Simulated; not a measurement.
# Au2O2Ni, r2SCAN +U: a self-consistent calculation at fixed positions

Program: an electronic-structure code (development build), plane waves with its own PAW datasets. The cell is a known structure type with other elements put in, then strained and with its atoms displaced. It was generated, and needn't be a real material.

## Input

Lengths are in Å, energies in eV and positions fractional. Keys for the starting density, mixing and convergence are left out.

```yaml
crystal:
  lattice:
    - [2.829017, 0.039402, 0.031613]
    - [-1.380385, 2.452009, -0.065025]
    - [-1.316039, 0.647625, 7.790691]
  atoms:
    - { symbol: Au, position: [0.208357, 0.781989, 0.643104] }
    - { symbol: Au, position: [0.780724, 0.206606, 0.355493] }
    - { symbol: O, position: [0.373388, 0.622147, 0.12483] }
    - { symbol: O, position: [0.625601, 0.376264, 0.872528] }
    - { symbol: Ni, position: [0.007632, 0.000133, 0.000175] }
kpoints:
  mp_grid: { grid: [7, 7, 3], shift: [0.5, 0.0, 0.0] }
magnetization:
  spin_polarized: true
scf:
  occupations: { method: fermi_dirac }
hamiltonian:
  pseudopotentials: { kind: paw }
  xc: r2scan
  hubbard: { projectors: atomic, sites: [{ species: Ni, l: d, u_eff: 4.32 }] }
basis:
  ecutwfc: 500
```

## Result

- Free energy: -33304.2659 eV per cell, -6660.8532 eV per atom (its zero depends on the PAW datasets)
- Energy extrapolated to zero smearing: -33304.2356 eV per cell
- Valence electrons: 68
- k-points at the start of the run: 74
- Spin: collinear
- Total spin moment of the cell: about 1.1 μB

Electrons near each atom are the smooth valence density's integral over a sphere (radii in Å: Au 1.40, O 0.95, Ni 1.38). The spheres may overlap, only waves up to 11 Å⁻¹ are summed, and the values aren't ionic charges. The spin moments are the program's own, from other spheres that don't overlap.

| Atom | Electrons | Spin moment, μB |
|---|---|---|
| Au 1 | 17.94 | -0.05 |
| Au 2 | 17.94 | -0.04 |
| O 3 | 5.76 | -0.11 |
| O 4 | 5.74 | -0.12 |
| Ni 5 | 18.78 | 1.29 |

Eigenvalues of the Hubbard occupation matrices (spin up; spin down):

- Ni 5 3d: 0.91 0.94 0.99 0.99 1.00; 0.31 0.33 1.00 1.00 1.00

Long-wave Fourier components of the smooth valence density, as its integral over the cell times exp(-iG·r), in electrons:

| h k l | d, Å | Re | Im |
|---|---|---|---|
| 0 0 1 | 7.817 | 3.41 | -0.05 |
| 0 0 2 | 3.908 | 8.32 | -0.09 |
| 0 0 3 | 2.606 | 25.2 | 0.06 |
| 1 0 0 | 2.471 | 11.1 | -0.45 |
| 0 1 0 | 2.466 | 11.2 | 0.13 |
| 1 0 -1 | 2.431 | -4.90 | -1.07 |
| 1 -1 -1 | 2.402 | 10.4 | -0.52 |
| 0 1 1 | 2.397 | -4.93 | -0.70 |
| 1 -1 0 | 2.393 | -4.57 | -0.53 |
| 0 1 -1 | 2.309 | 15.3 | 0.37 |
| 1 0 1 | 2.288 | 15.3 | -0.23 |
| 1 -1 -2 | 2.210 | 15.1 | -0.49 |
| 1 0 -2 | 2.196 | 30.9 | -0.20 |
| 1 -1 1 | 2.189 | 30.9 | -0.46 |

This state isn't known to be the ground state.
